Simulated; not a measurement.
# P2Li6, PBEsol: a self-consistent calculation at fixed positions

Program: an electronic-structure code (development build), plane waves with its own PAW datasets. The cell is a known structure type with other elements put in, at an estimated volume. It was generated, and needn't be a real material.

## Input

Lengths are in Å, energies in eV and positions fractional. Keys for the starting density, mixing and convergence are left out.

```yaml
crystal:
  lattice:
    - [2.136257, 3.700102, 0.0]
    - [-2.136257, 3.700102, 0.0]
    - [0.0, 0.0, 7.606184]
  atoms:
    - { symbol: P, position: [0.3333, 0.3334, 0.25] }
    - { symbol: P, position: [0.6666, 0.6667, 0.75] }
    - { symbol: Li, position: [0.0, 0.0, 0.25] }
    - { symbol: Li, position: [0.0, 0.0, 0.75] }
    - { symbol: Li, position: [0.3333, 0.3334, 0.597] }
    - { symbol: Li, position: [0.6666, 0.6667, 0.097] }
    - { symbol: Li, position: [0.3333, 0.3334, 0.903] }
    - { symbol: Li, position: [0.6667, 0.6667, 0.403] }
kpoints:
  mp_grid: { grid: [5, 5, 3], shift: [0.0, 0.0, 0.5] }
magnetization:
  spin_polarized: false
scf:
  occupations: { method: methfessel_paxton, width: 0.249 }
  lower_state_search: "off"
hamiltonian:
  pseudopotentials: { kind: paw }
  xc: pbesol
basis:
  ecutwfc: 420
```

## Result

- Free energy: -2703.5804 eV per cell, -337.9476 eV per atom (its zero depends on the PAW datasets)
- Energy extrapolated to zero smearing: -2703.5804 eV per cell
- Valence electrons: 28
- k-points at the start of the run: 38
- Spin: not polarised

Electrons near each atom are the smooth valence density's integral over a sphere (radii in Å: P 1.39, Li 1.40). The spheres may overlap, only waves up to 11 Å⁻¹ are summed, and the values aren't ionic charges.

| Atom | Electrons |
|---|---|
| P 1 | 4.48 |
| P 2 | 4.48 |
| Li 3 | 2.93 |
| Li 4 | 2.93 |
| Li 5 | 2.75 |
| Li 6 | 2.75 |
| Li 7 | 2.75 |
| Li 8 | 2.75 |

Long-wave Fourier components of the smooth valence density, as its integral over the cell times exp(-iG·r), in electrons:

| h k l | d, Å | Re | Im |
|---|---|---|---|
| 0 0 2 | 3.803 | -7.04 | 0.00 |
| 0 1 0 | 3.700 | -2.75 | 0.00 |
| 1 0 0 | 3.700 | -2.75 | 0.00 |
| 1 1 0 | 3.700 | -2.74 | 0.00 |
| 0 1 1 | 3.327 | -0.04 | 0.00 |
| 0 1 -1 | 3.327 | 0.04 | 0.00 |
| 1 0 1 | 3.327 | -0.04 | 0.00 |
| 1 0 -1 | 3.327 | 0.04 | 0.00 |
| 1 1 1 | 3.327 | 0.04 | 0.00 |
| 1 1 -1 | 3.327 | -0.04 | 0.00 |
| 0 1 2 | 2.652 | -3.44 | 0.00 |
| 0 1 -2 | 2.652 | -3.44 | 0.00 |
| 1 0 2 | 2.652 | -3.44 | 0.00 |
| 1 0 -2 | 2.652 | -3.44 | 0.00 |

This state isn't known to be the ground state.
